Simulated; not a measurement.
# N2W2H, a composed functional: a self-consistent calculation at fixed positions

Program: an electronic-structure code (development build), plane waves with its own PAW datasets. The cell is a crystal's, with a point defect. It was generated, and needn't be a real material.

## Input

Lengths are in Å, energies in eV and positions fractional. Keys for the starting density, mixing and convergence are left out.

```yaml
crystal:
  lattice:
    - [1.467148, 2.519678, 0.031773]
    - [-1.468291, 2.520338, 0.018076]
    - [0.026824, 0.056366, 5.906466]
  atoms:
    - { symbol: "N", position: [0.982452, 0.952603, 0.976735] }
    - { symbol: "N", position: [0.99172, 0.989098, 0.479237] }
    - { symbol: W, position: [0.311022, 0.311504, 0.229803] }
    - { symbol: W, position: [0.376311, 0.294355, 0.739187] }
    - { symbol: H, position: [0.778548, 0.592083, 0.45227] }
kpoints:
  mp_grid: { grid: [7, 7, 3], shift: [0.5, 0.0, 0.5] }
magnetization:
  spin_polarized: false
scf:
  occupations: { method: fermi_dirac }
  lower_state_search: "off"
hamiltonian:
  pseudopotentials: { kind: paw }
  xc:
    exchange: { pbe: { weight: 1.0, kappa: 0.619, mu: 0.1226 } }
    correlation: pbe
basis:
  ecutwfc: 420
```

## Result

- Free energy: -21244.2257 eV per cell, -4248.8451 eV per atom (its zero depends on the PAW datasets)
- Energy extrapolated to zero smearing: -21244.1734 eV per cell
- Valence electrons: 39
- k-points at the start of the run: 74
- Spin: not polarised

Electrons near each atom are the smooth valence density's integral over a sphere (radii in Å: N 1.02, W 1.40, H 0.66). The spheres may overlap, only waves up to 11 Å⁻¹ are summed, and the values aren't ionic charges.

| Atom | Electrons |
|---|---|
| N 1 | 4.97 |
| N 2 | 4.99 |
| W 3 | 12.84 |
| W 4 | 12.81 |
| H 5 | 0.67 |

Long-wave Fourier components of the smooth valence density, as its integral over the cell times exp(-iG·r), in electrons:

| h k l | d, Å | Re | Im |
|---|---|---|---|
| 0 0 1 | 5.905 | -0.13 | -0.11 |
| 0 0 2 | 2.953 | -7.43 | -0.65 |
| 0 1 0 | 2.537 | 1.19 | -9.71 |
| 1 0 0 | 2.536 | -0.70 | -8.51 |
| 1 1 0 | 2.520 | -1.99 | 10.1 |
| 1 0 1 | 2.345 | -1.15 | -2.43 |
| 1 1 1 | 2.334 | -1.37 | 2.53 |
| 0 1 1 | 2.333 | 0.32 | 0.76 |
| 0 1 -1 | 2.329 | -0.07 | -0.60 |
| 1 0 -1 | 2.315 | 0.93 | 1.15 |
| 1 1 -1 | 2.301 | 0.97 | -0.18 |
| 0 0 3 | 1.968 | -0.85 | -0.39 |
| 1 0 2 | 1.941 | 6.18 | 8.18 |
| 1 1 2 | 1.935 | 8.52 | -3.09 |

This state isn't known to be the ground state.
